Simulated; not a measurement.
# Se2Br2Te2, PBE: a self-consistent calculation at fixed positions

Program: an electronic-structure code (development build), plane waves with its own PAW datasets. The cell is a known structure type with other elements put in, at an estimated volume. It was generated, and needn't be a real material.

## Input

Lengths are in Å, energies in eV and positions fractional. Keys for the starting density, mixing and convergence are left out.

```yaml
crystal:
  lattice:
    - [6.640605, 0.0, 0.0]
    - [0.0, 4.551426, 0.0]
    - [-0.21574, 0.0, 9.29221]
  atoms:
    - { symbol: Se, position: [0.049, 0.25, 0.202] }
    - { symbol: Se, position: [0.951, 0.75, 0.798] }
    - { symbol: Br, position: [0.737, 0.25, 0.027] }
    - { symbol: Br, position: [0.263, 0.75, 0.973] }
    - { symbol: Te, position: [0.351, 0.25, 0.364] }
    - { symbol: Te, position: [0.649, 0.75, 0.636] }
kpoints:
  mp_grid: { grid: [3, 4, 2], shift: [0.5, 0.0, 0.5] }
magnetization:
  spin_polarized: false
scf:
  occupations: { method: fermi_dirac }
  lower_state_search: "off"
hamiltonian:
  pseudopotentials: { kind: paw }
  xc: pbe
basis:
  ecutwfc: 420
```

## Result

- Free energy: -30461.7602 eV per cell, -5076.9600 eV per atom (its zero depends on the PAW datasets)
- Energy extrapolated to zero smearing: -30461.6315 eV per cell
- Valence electrons: 78
- k-points at the start of the run: 9
- Spin: not polarised

Electrons near each atom are the smooth valence density's integral over a sphere (radii in Å: Se 1.40, Br 1.40, Te 1.40). The spheres may overlap, only waves up to 11 Å⁻¹ are summed, and the values aren't ionic charges.

| Atom | Electrons |
|---|---|
| Se 1 | 14.73 |
| Se 2 | 14.73 |
| Br 3 | 5.93 |
| Br 4 | 5.93 |
| Te 5 | 13.94 |
| Te 6 | 13.94 |

Long-wave Fourier components of the smooth valence density, as its integral over the cell times exp(-iG·r), in electrons:

| h k l | d, Å | Re | Im |
|---|---|---|---|
| 0 0 1 | 9.292 | 2.14 | 0.00 |
| 1 0 0 | 6.639 | 10.1 | 0.00 |
| 1 0 -1 | 5.462 | 39.5 | 0.00 |
| 1 0 1 | 5.343 | -5.05 | 0.00 |
| 0 0 2 | 4.646 | -16.2 | 0.00 |
| 0 1 1 | 4.087 | -43.0 | 0.00 |
| 0 1 -1 | 4.087 | 43.0 | 0.00 |
| 1 0 -2 | 3.849 | -34.5 | 0.00 |
| 1 0 2 | 3.766 | -1.94 | 0.00 |
| 1 1 0 | 3.754 | -17.3 | 0.00 |
| 1 -1 0 | 3.754 | 17.3 | 0.00 |
| 1 1 -1 | 3.497 | 28.0 | 0.00 |
| 1 -1 -1 | 3.497 | -28.0 | 0.00 |
| 1 1 1 | 3.465 | 4.03 | 0.00 |

This state isn't known to be the ground state.
